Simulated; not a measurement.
# Ge2, RPBE: a self-consistent calculation at fixed positions

Program: an electronic-structure code (development build), plane waves with its own PAW datasets. The cell is a known structure type with other elements put in, at an estimated volume. It was generated, and needn't be a real material.

## Input

Lengths are in Å, energies in eV and positions fractional. Keys for the starting density, mixing and convergence are left out.

```yaml
crystal:
  lattice:
    - [1.790633, 3.101465, 0.0]
    - [-1.790633, 3.101465, 0.0]
    - [-1.790633, 1.033818, 3.320513]
  atoms:
    - { symbol: Ge, position: [0.22754, 0.54492, 0.68262] }
    - { symbol: Ge, position: [0.77246, 0.45508, 0.31738] }
kpoints:
  mp_grid: { grid: [6, 7, 5], shift: [0.5, 0.0, 0.0] }
magnetization:
  spin_polarized: false
scf:
  occupations: { method: fermi_dirac, width: 0.0148 }
  lower_state_search: "off"
hamiltonian:
  pseudopotentials: { kind: paw }
  xc: rpbe
basis:
  ecutwfc: 420
```

## Result

- Free energy: -8600.3489 eV per cell, -4300.1745 eV per atom (its zero depends on the PAW datasets)
- Energy extrapolated to zero smearing: -8600.3486 eV per cell
- Valence electrons: 28
- k-points at the start of the run: 105
- Spin: not polarised

Electrons near each atom are the smooth valence density's integral over a sphere (radii in Å: Ge 1.40). The spheres may overlap, only waves up to 11 Å⁻¹ are summed, and the values aren't ionic charges.

| Atom | Electrons |
|---|---|
| Ge 1 | 13.08 |
| Ge 2 | 13.08 |

Long-wave Fourier components of the smooth valence density, as its integral over the cell times exp(-iG·r), in electrons:

| h k l | d, Å | Re | Im |
|---|---|---|---|
| 0 0 1 | 3.321 | -8.42 | 0.00 |
| 0 1 1 | 2.961 | 2.70 | 0.00 |
| 1 1 0 | 2.961 | 2.71 | 0.00 |
| 1 0 0 | 2.961 | 2.71 | 0.00 |
| 1 1 1 | 2.633 | -17.1 | 0.00 |
| 0 1 0 | 2.633 | -17.1 | 0.00 |
| 1 0 -1 | 2.633 | -17.1 | 0.00 |
| 0 1 2 | 1.942 | 12.0 | 0.00 |
| 1 1 -1 | 1.942 | 12.0 | 0.00 |
| 1 0 1 | 1.942 | 12.0 | 0.00 |
| 1 2 1 | 1.791 | 13.2 | 0.00 |
| 1 -1 -1 | 1.791 | 13.2 | 0.00 |
| 2 1 0 | 1.791 | 13.2 | 0.00 |
| 0 1 -1 | 1.676 | 8.18 | 0.00 |

This state isn't known to be the ground state.
